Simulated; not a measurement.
# Br2Mg, r2SCAN: a self-consistent calculation at fixed positions

Program: an electronic-structure code (development build), plane waves with its own PAW datasets. The cell is a known structure type with other elements put in, at an estimated volume. It was generated, and needn't be a real material.

## Input

Lengths are in Å, energies in eV and positions fractional. Keys for the starting density, mixing and convergence are left out.

```yaml
crystal:
  lattice:
    - [3.812793, 0.0, 0.0]
    - [-1.906397, 3.301977, 0.0]
    - [0.0, 0.0, 6.206653]
  atoms:
    - { symbol: Br, position: [0.3333, 0.6667, 0.23] }
    - { symbol: Br, position: [0.6667, 0.3333, 0.77] }
    - { symbol: Mg, position: [0.0, 0.0, 0.0] }
kpoints:
  mp_grid: { grid: [5, 5, 3], shift: [0.0, 0.0, 0.0] }
magnetization:
  spin_polarized: false
scf:
  occupations: { method: tetrahedron }
  lower_state_search: "off"
hamiltonian:
  pseudopotentials: { kind: paw }
  xc: r2scan
basis:
  ecutwfc: 500
```

## Result

- Free energy: -7517.2153 eV per cell, -2505.7384 eV per atom (its zero depends on the PAW datasets)
- Valence electrons: 24
- k-points at the start of the run: 24
- Spin: not polarised

Electrons near each atom are the smooth valence density's integral over a sphere (radii in Å: Br 1.40, Mg 1.40). The spheres may overlap, only waves up to 11 Å⁻¹ are summed, and the values aren't ionic charges.

| Atom | Electrons |
|---|---|
| Br 1 | 6.20 |
| Br 2 | 6.20 |
| Mg 3 | 8.98 |

Long-wave Fourier components of the smooth valence density, as its integral over the cell times exp(-iG·r), in electrons:

| h k l | d, Å | Re | Im |
|---|---|---|---|
| 0 0 1 | 6.207 | 10.3 | 0.00 |
| 1 0 0 | 3.302 | 3.90 | 0.00 |
| 0 1 0 | 3.302 | 3.90 | 0.00 |
| 1 -1 0 | 3.302 | 3.90 | 0.00 |
| 0 0 2 | 3.103 | 1.29 | 0.00 |
| 1 0 1 | 2.915 | 1.87 | 0.00 |
| 1 0 -1 | 2.915 | 11.3 | 0.00 |
| 0 1 1 | 2.915 | 11.3 | 0.00 |
| 0 1 -1 | 2.915 | 1.87 | 0.00 |
| 1 -1 1 | 2.915 | 11.3 | 0.00 |
| 1 -1 -1 | 2.915 | 1.87 | 0.00 |
| 1 0 2 | 2.261 | 6.79 | 0.00 |
| 1 0 -2 | 2.261 | 8.16 | 0.00 |
| 0 1 2 | 2.261 | 8.16 | 0.00 |

This state isn't known to be the ground state.
